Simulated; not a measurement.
# Al2LaCd3, a composed functional: a self-consistent calculation at fixed positions

Program: an electronic-structure code (development build), plane waves with its own PAW datasets. The cell is a known structure type with other elements put in, then strained and with its atoms displaced. It was generated, and needn't be a real material.

## Input

Lengths are in Å, energies in eV and positions fractional. Keys for the starting density, mixing and convergence are left out.

```yaml
crystal:
  lattice:
    - [2.942248, 5.000018, 0.011046]
    - [-2.884443, 4.966645, 0.033411]
    - [-0.018169, 0.020852, 4.733804]
  atoms:
    - { symbol: Al, position: [0.336296, 0.308254, 0.959115] }
    - { symbol: Al, position: [0.662153, 0.663847, 0.022932] }
    - { symbol: La, position: [0.97735, 0.013396, 0.02874] }
    - { symbol: Cd, position: [0.510969, 0.519727, 0.518962] }
    - { symbol: Cd, position: [0.497767, 0.995565, 0.513994] }
    - { symbol: Cd, position: [0.005777, 0.505381, 0.485763] }
kpoints:
  mp_grid: { grid: [4, 4, 4], shift: [0.0, 0.0, 0.0] }
magnetization:
  spin_polarized: false
scf:
  occupations: { method: tetrahedron }
  lower_state_search: "off"
hamiltonian:
  pseudopotentials: { kind: paw }
  xc: { exchange: slater, correlation: lda }
basis:
  ecutwfc: 420
```

## Result

- Free energy: -31456.2060 eV per cell, -5242.7010 eV per atom (its zero depends on the PAW datasets)
- Valence electrons: 77
- k-points at the start of the run: 36
- Spin: not polarised

Electrons near each atom are the smooth valence density's integral over a sphere (radii in Å: Al 1.40, La 1.40, Cd 1.40). The spheres may overlap, only waves up to 11 Å⁻¹ are summed, and the values aren't ionic charges.

| Atom | Electrons |
|---|---|
| Al 1 | 1.97 |
| Al 2 | 1.99 |
| La 3 | 8.17 |
| Cd 4 | 18.91 |
| Cd 5 | 18.92 |
| Cd 6 | 18.88 |

Long-wave Fourier components of the smooth valence density, as its integral over the cell times exp(-iG·r), in electrons:

| h k l | d, Å | Re | Im |
|---|---|---|---|
| 1 0 0 | 5.055 | -11.6 | 1.38 |
| 0 1 0 | 5.005 | -11.1 | 2.40 |
| 1 1 0 | 4.983 | -11.9 | -2.53 |
| 0 0 1 | 4.734 | -40.2 | 0.90 |
| 1 0 -1 | 3.459 | 18.2 | 5.74 |
| 0 1 1 | 3.458 | 18.6 | -3.21 |
| 1 0 1 | 3.451 | 18.7 | -4.80 |
| 1 1 1 | 3.447 | 19.0 | 3.33 |
| 0 1 -1 | 3.420 | 18.4 | -3.16 |
| 1 1 -1 | 3.417 | 18.4 | 1.77 |
| 1 -1 0 | 2.913 | -8.81 | 1.68 |
| 2 1 0 | 2.900 | -8.29 | 6.35 |
| 1 2 0 | 2.872 | -8.13 | 1.88 |
| 2 0 0 | 2.528 | 37.6 | -1.38 |

This state isn't known to be the ground state.
